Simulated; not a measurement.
# K2InTe4, PBE: a self-consistent calculation at fixed positions

Program: an electronic-structure code (development build), plane waves with its own PAW datasets. The cell is a crystal's, with a point defect. It was generated, and needn't be a real material.

## Input

Lengths are in Å, energies in eV and positions fractional. Keys for the starting density, mixing and convergence are left out.

```yaml
crystal:
  lattice:
    - [-4.341765, 4.394088, 3.679602]
    - [4.37818, -4.469461, 3.811051]
    - [4.315237, 4.442932, -3.768232]
  atoms:
    - { symbol: K, position: [0.251271, 0.255708, 0.003269] }
    - { symbol: K, position: [0.742921, 0.740801, 0.9989] }
    - { symbol: In, position: [0.240415, 0.745063, 0.504152] }
    - { symbol: Te, position: [0.172787, 0.326787, 0.497798] }
    - { symbol: Te, position: [0.315758, 0.821248, 0.148148] }
    - { symbol: Te, position: [0.828906, 0.667516, 0.491159] }
    - { symbol: Te, position: [0.677789, 0.179722, 0.84968] }
kpoints:
  mp_grid: { grid: [3, 3, 3], shift: [0.5, 0.0, 0.5] }
magnetization:
  spin_polarized: false
scf:
  occupations: { method: fermi_dirac }
  lower_state_search: "off"
hamiltonian:
  pseudopotentials: { kind: paw }
  xc: pbe
basis:
  ecutwfc: 420
```

## Result

- Free energy: -36595.4994 eV per cell, -5227.9285 eV per atom (its zero depends on the PAW datasets)
- Energy extrapolated to zero smearing: -36595.3419 eV per cell
- Valence electrons: 95
- k-points at the start of the run: 14
- Spin: not polarised

Electrons near each atom are the smooth valence density's integral over a sphere (radii in Å: K 1.40, In 1.40, Te 1.40). The spheres may overlap, only waves up to 11 Å⁻¹ are summed, and the values aren't ionic charges.

| Atom | Electrons |
|---|---|
| K 1 | 7.81 |
| K 2 | 7.81 |
| In 3 | 11.42 |
| Te 4 | 13.99 |
| Te 5 | 13.98 |
| Te 6 | 14.03 |
| Te 7 | 13.98 |

Long-wave Fourier components of the smooth valence density, as its integral over the cell times exp(-iG·r), in electrons:

| h k l | d, Å | Re | Im |
|---|---|---|---|
| 1 -1 0 | 6.215 | -8.68 | -1.22 |
| 0 0 1 | 6.178 | -7.45 | -0.67 |
| 0 1 -1 | 5.770 | -0.20 | -10.9 |
| 0 1 0 | 5.701 | -2.36 | 10.5 |
| 1 0 0 | 5.657 | 1.65 | -11.0 |
| 1 0 -1 | 5.647 | -1.27 | 11.4 |
| 1 -1 1 | 4.418 | -5.66 | -0.56 |
| 1 -1 -1 | 4.346 | -4.34 | 1.22 |
| 1 1 -1 | 3.745 | 23.7 | -1.73 |
| 1 -2 1 | 3.525 | 30.2 | -8.30 |
| 0 1 -2 | 3.499 | -31.3 | 9.27 |
| 1 -2 0 | 3.491 | -31.1 | 9.08 |
| 2 -1 0 | 3.461 | 28.7 | 8.13 |
| 1 0 1 | 3.460 | -30.8 | 7.53 |

This state isn't known to be the ground state.
